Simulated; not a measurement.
# DyRhIn5, PBE: a self-consistent calculation at fixed positions

Program: an electronic-structure code (development build), plane waves with its own PAW datasets. The cell is a known structure type with other elements put in, at an estimated volume. It was generated, and needn't be a real material.

## Input

Lengths are in Å, energies in eV and positions fractional. Keys for the starting density, mixing and convergence are left out.

```yaml
crystal:
  lattice:
    - [4.637235, 0.0, 0.0]
    - [0.0, 4.637235, 0.0]
    - [0.0, 0.0, 7.497199]
  atoms:
    - { symbol: Dy, position: [0.0, 0.0, 0.0] }
    - { symbol: Rh, position: [0.0, 0.0, 0.5] }
    - { symbol: In, position: [0.5, 0.5, 0.0] }
    - { symbol: In, position: [0.0, 0.5, 0.3019] }
    - { symbol: In, position: [0.5, 0.0, 0.3019] }
    - { symbol: In, position: [0.0, 0.5, 0.6981] }
    - { symbol: In, position: [0.5, 0.0, 0.6981] }
kpoints:
  mp_grid: { grid: [4, 4, 3], shift: [0.5, 0.5, 0.5] }
magnetization:
  spin_polarized: false
scf:
  occupations: { method: fermi_dirac }
  lower_state_search: "off"
hamiltonian:
  pseudopotentials: { kind: paw }
  xc: pbe
basis:
  ecutwfc: 420
```

## Result

- Free energy: -44997.1230 eV per cell, -6428.1604 eV per atom (its zero depends on the PAW datasets)
- Energy extrapolated to zero smearing: -44996.7145 eV per cell
- Valence electrons: 102
- k-points at the start of the run: 6
- Spin: not polarised

Electrons near each atom are the smooth valence density's integral over a sphere (radii in Å: Dy 1.40, Rh 1.40, In 1.40). The spheres may overlap, only waves up to 11 Å⁻¹ are summed, and the values aren't ionic charges.

| Atom | Electrons |
|---|---|
| Dy 1 | 17.94 |
| Rh 2 | 16.34 |
| In 3 | 11.50 |
| In 4 | 11.52 |
| In 5 | 11.52 |
| In 6 | 11.52 |
| In 7 | 11.52 |

Long-wave Fourier components of the smooth valence density, as its integral over the cell times exp(-iG·r), in electrons:

| h k l | d, Å | Re | Im |
|---|---|---|---|
| 0 0 1 | 7.497 | -0.75 | 0.00 |
| 0 1 0 | 4.637 | 20.0 | 0.00 |
| 1 0 0 | 4.637 | 20.0 | 0.00 |
| 0 1 1 | 3.944 | -7.32 | 0.00 |
| 0 1 -1 | 3.944 | -7.32 | 0.00 |
| 1 0 1 | 3.944 | -7.32 | 0.00 |
| 1 0 -1 | 3.944 | -7.32 | 0.00 |
| 0 0 2 | 3.749 | 7.69 | 0.00 |
| 1 1 0 | 3.279 | 0.49 | 0.00 |
| 1 -1 0 | 3.279 | 0.49 | 0.00 |
| 1 1 1 | 3.004 | 19.1 | 0.00 |
| 1 1 -1 | 3.004 | 19.1 | 0.00 |
| 1 -1 1 | 3.004 | 19.1 | 0.00 |
| 1 -1 -1 | 3.004 | 19.1 | 0.00 |

This state isn't known to be the ground state.
